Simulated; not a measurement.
# Rh9Pr3B6, PBE: a self-consistent calculation at fixed positions

Program: an electronic-structure code (development build), plane waves with its own PAW datasets. The cell is a slab in vacuum. It was generated, and needn't be a real material.

## Input

Lengths are in Å, energies in eV and positions fractional. Keys for the starting density, mixing and convergence are left out.

```yaml
crystal:
  lattice:
    - [5.512482, 0.0, 0.0]
    - [-0.012344, 3.107444, 0.0]
    - [0.0, 0.0, 21.846511]
  atoms:
    - { symbol: Rh, position: [0.837188, 0.51425, 0.146839] }
    - { symbol: Rh, position: [0.321706, 0.502627, 0.371633] }
    - { symbol: Rh, position: [0.814652, 0.508, 0.587641] }
    - { symbol: Rh, position: [0.324676, 0.492297, 0.147578] }
    - { symbol: Rh, position: [0.839674, 0.476359, 0.363671] }
    - { symbol: Rh, position: [0.323925, 0.477463, 0.585896] }
    - { symbol: Rh, position: [0.602286, 0.489377, 0.037325] }
    - { symbol: Rh, position: [0.05981, 0.49359, 0.257273] }
    - { symbol: Rh, position: [0.594024, 0.493948, 0.473489] }
    - { symbol: Pr, position: [0.079886, 0.007929, 0.035686] }
    - { symbol: Pr, position: [0.573923, 0.014996, 0.255853] }
    - { symbol: Pr, position: [0.079561, 0.005719, 0.474769] }
    - { symbol: B, position: [0.582609, 0.998014, 0.111582] }
    - { symbol: B, position: [0.088087, 0.975652, 0.329033] }
    - { symbol: B, position: [0.568675, 0.991192, 0.547946] }
    - { symbol: B, position: [0.103653, 0.014864, 0.182854] }
    - { symbol: B, position: [0.578466, 0.008754, 0.404415] }
    - { symbol: B, position: [0.06719, 0.012936, 0.623948] }
kpoints:
  mp_grid: { grid: [3, 6, 1], shift: [0.0, 0.0, 0.0] }
magnetization:
  spin_polarized: false
scf:
  occupations: { method: fermi_dirac }
  lower_state_search: "off"
hamiltonian:
  pseudopotentials: { kind: paw }
  xc: pbe
basis:
  ecutwfc: 420
```

## Result

- Free energy: -79370.8869 eV per cell, -4409.4937 eV per atom (its zero depends on the PAW datasets)
- Energy extrapolated to zero smearing: -79370.1828 eV per cell
- Valence electrons: 210
- k-points at the start of the run: 10
- Spin: not polarised

Electrons near each atom are the smooth valence density's integral over a sphere (radii in Å: Rh 1.40, Pr 1.40, B 1.15). The spheres may overlap, only waves up to 11 Å⁻¹ are summed, and the values aren't ionic charges.

| Atom | Electrons |
|---|---|
| Rh 1 | 16.53 |
| Rh 2 | 16.59 |
| Rh 3 | 16.37 |
| Rh 4 | 16.63 |
| Rh 5 | 16.57 |
| Rh 6 | 16.37 |
| Rh 7 | 16.21 |
| Rh 8 | 16.57 |
| Rh 9 | 16.60 |
| Pr 10 | 10.50 |
| Pr 11 | 10.51 |
| Pr 12 | 10.52 |
| B 13 | 2.88 |
| B 14 | 2.99 |
| B 15 | 2.89 |
| B 16 | 3.00 |
| B 17 | 2.96 |
| B 18 | 2.53 |

Long-wave Fourier components of the smooth valence density, as the integral over the cell of the density times exp(-iG·r), in electrons:

| h k l | d, Å | Re | Im |
|---|---|---|---|
| 0 0 1 | 21.846 | -38.2 | -81.3 |
| 0 0 2 | 10.923 | 27.5 | -33.4 |
| 0 0 3 | 7.282 | -2.35 | -1.90 |
| 1 0 0 | 5.512 | -0.56 | 5.34 |
| 0 0 4 | 5.462 | -18.7 | -23.9 |
| 1 0 1 | 5.345 | 0.12 | -5.08 |
| 1 0 -1 | 5.345 | 2.13 | 6.96 |
| 1 0 2 | 4.921 | -16.3 | 11.2 |
| 1 0 -2 | 4.921 | -19.1 | 8.56 |
| 1 0 3 | 4.395 | 11.2 | 11.9 |
| 1 0 -3 | 4.395 | 0.05 | -11.9 |
| 0 0 5 | 4.369 | 27.6 | 6.78 |
| 1 0 4 | 3.880 | 1.85 | 4.18 |
| 1 0 -4 | 3.880 | -5.61 | 4.89 |

This state isn't known to be the ground state. Spin polarisation was switched off, and a magnetic state may lie much lower.
